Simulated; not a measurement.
# CaO2H2, r2SCAN: a self-consistent calculation at fixed positions

Program: an electronic-structure code (development build), plane waves with its own PAW datasets. The cell matches entry 9000112 of the Crystallography Open Database, at 0.999 times its volume per atom.

## Input

Lengths are in Å, energies in eV and positions fractional. Keys for the starting density, mixing and convergence are left out.

```yaml
crystal:
  lattice:
    - [3.58323279, 0.0, 0.0]
    - [-1.7916164, 3.10316956, 0.0]
    - [0.0, 0.0, 4.86859887]
  atoms:
    - { symbol: Ca, position: [0.0, 0.0, 0.0] }
    - { symbol: O, position: [0.33333, 0.66667, 0.233] }
    - { symbol: O, position: [0.66667, 0.33333, 0.767] }
    - { symbol: H, position: [0.33333, 0.66667, 0.437] }
    - { symbol: H, position: [0.66667, 0.33333, 0.563] }
kpoints:
  mp_grid: { grid: [6, 6, 4], shift: [0.0, 0.0, 0.0] }
magnetization:
  spin_polarized: false
scf:
  occupations: { method: fermi_dirac }
  lower_state_search: "off"
hamiltonian:
  pseudopotentials: { kind: paw }
  xc: r2scan
basis:
  ecutwfc: 500
```

## Result

- Free energy: -2995.5740 eV per cell, -599.1148 eV per atom (its zero depends on the PAW datasets)
- Energy extrapolated to zero smearing: -2995.5740 eV per cell
- Valence electrons: 24
- k-points at the start of the run: 24
- Spin: not polarised

Electrons near each atom are the smooth valence density's integral over a sphere (radii in Å: Ca 1.40, O 0.95, H 0.66). The spheres may overlap, only waves up to 11 Å⁻¹ are summed, and the values aren't ionic charges.

| Atom | Electrons |
|---|---|
| Ca 1 | 8.58 |
| O 2 | 5.85 |
| O 3 | 5.85 |
| H 4 | 0.99 |
| H 5 | 0.99 |

Long-wave Fourier components of the smooth valence density, as its integral over the cell times exp(-iG·r), in electrons:

| h k l | d, Å | Re | Im |
|---|---|---|---|
| 0 0 1 | 4.869 | 7.49 | 0.00 |
| 1 0 0 | 3.103 | 0.60 | 0.00 |
| 1 -1 0 | 3.103 | 0.60 | 0.00 |
| 0 1 0 | 3.103 | 0.60 | 0.00 |
| 1 0 1 | 2.617 | -2.46 | 0.00 |
| 1 0 -1 | 2.617 | 12.4 | 0.00 |
| 1 -1 1 | 2.617 | 12.4 | 0.00 |
| 1 -1 -1 | 2.617 | -2.46 | 0.00 |
| 0 1 1 | 2.617 | 12.4 | 0.00 |
| 0 1 -1 | 2.617 | -2.46 | 0.00 |
| 0 0 2 | 2.434 | -2.50 | 0.00 |
| 1 0 2 | 1.915 | 5.32 | 0.00 |
| 1 0 -2 | 1.915 | 6.66 | 0.00 |
| 1 -1 2 | 1.915 | 6.66 | 0.00 |

This state isn't known to be the ground state.
